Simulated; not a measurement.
# Cr2O2Cl2, a composed functional: a self-consistent calculation at fixed positions

Program: an electronic-structure code (development build), plane waves with its own PAW datasets. The cell is a known structure type with other elements put in, at an estimated volume. It was generated, and needn't be a real material.

## Input

Lengths are in Å, energies in eV and positions fractional. Keys for the starting density, mixing and convergence are left out.

```yaml
crystal:
  lattice:
    - [3.779661, 0.0, 0.0]
    - [0.0, 3.162274, 0.0]
    - [0.0, 0.0, 8.179644]
  atoms:
    - { symbol: Cr, position: [0.25, 0.25, 0.102], spin: 3.0 }
    - { symbol: Cr, position: [0.75, 0.75, 0.898], spin: 3.0 }
    - { symbol: O, position: [0.25, 0.75, 0.965] }
    - { symbol: O, position: [0.75, 0.25, 0.035] }
    - { symbol: Cl, position: [0.25, 0.75, 0.32] }
    - { symbol: Cl, position: [0.75, 0.25, 0.68] }
kpoints:
  mp_grid: { grid: [3, 3, 1], shift: [0, 0, 0] }
magnetization:
  spin_polarized: true
scf:
  occupations: { method: methfessel_paxton, width: 0.0167 }
hamiltonian:
  pseudopotentials: { kind: paw }
  xc:
    exchange: pbe
    correlation: pbe
    exx: { coeff: 0.177, omega: 0.119 }
basis:
  ecutwfc: 420
```

## Result

The hybrid ran on the mesh above. Its free energy and density were then corrected to a 5×6×3 mesh, by adding the change that a PBE run showed between the two meshes.

- Free energy: -10053.9852 eV per cell, -1675.6642 eV per atom (its zero depends on the PAW datasets)
- Valence electrons: 54
- k-points at the start of the run: 4
- Spin: collinear
- Total spin moment of the cell: about 6.0 μB

Electrons near each atom are the smooth valence density's integral over a sphere (radii in Å: Cr 1.40, O 0.95, Cl 1.28). The spheres may overlap, only waves up to 11 Å⁻¹ are summed, and the values aren't ionic charges. The spin moments are the program's own, from other spheres that don't overlap.

| Atom | Electrons | Spin moment, μB |
|---|---|---|
| Cr 1 | 13.99 | 2.42 |
| Cr 2 | 13.99 | 2.42 |
| O 3 | 5.85 | 0.02 |
| O 4 | 5.85 | 0.02 |
| Cl 5 | 6.26 | -0.01 |
| Cl 6 | 6.26 | -0.01 |

Long-wave Fourier components of the smooth valence density, as its integral over the cell times exp(-iG·r), in electrons:

| h k l | d, Å | Re | Im |
|---|---|---|---|
| 0 0 1 | 8.180 | 26.6 | 0.00 |
| 0 0 2 | 4.090 | 9.28 | 0.00 |
| 1 0 1 | 3.431 | -17.3 | 0.00 |
| 1 0 -1 | 3.431 | 17.3 | 0.00 |
| 0 1 1 | 2.950 | -6.63 | 0.00 |
| 0 1 -1 | 2.950 | 6.63 | 0.00 |
| 1 0 2 | 2.776 | -8.60 | 0.00 |
| 1 0 -2 | 2.776 | 8.60 | 0.00 |
| 0 0 3 | 2.727 | 6.56 | 0.00 |
| 0 1 2 | 2.502 | -22.9 | 0.00 |
| 0 1 -2 | 2.502 | 22.9 | 0.00 |
| 1 1 0 | 2.425 | -3.50 | 0.00 |
| 1 -1 0 | 2.425 | 3.50 | 0.00 |
| 1 1 1 | 2.325 | -6.96 | 0.00 |

This state isn't known to be the ground state.
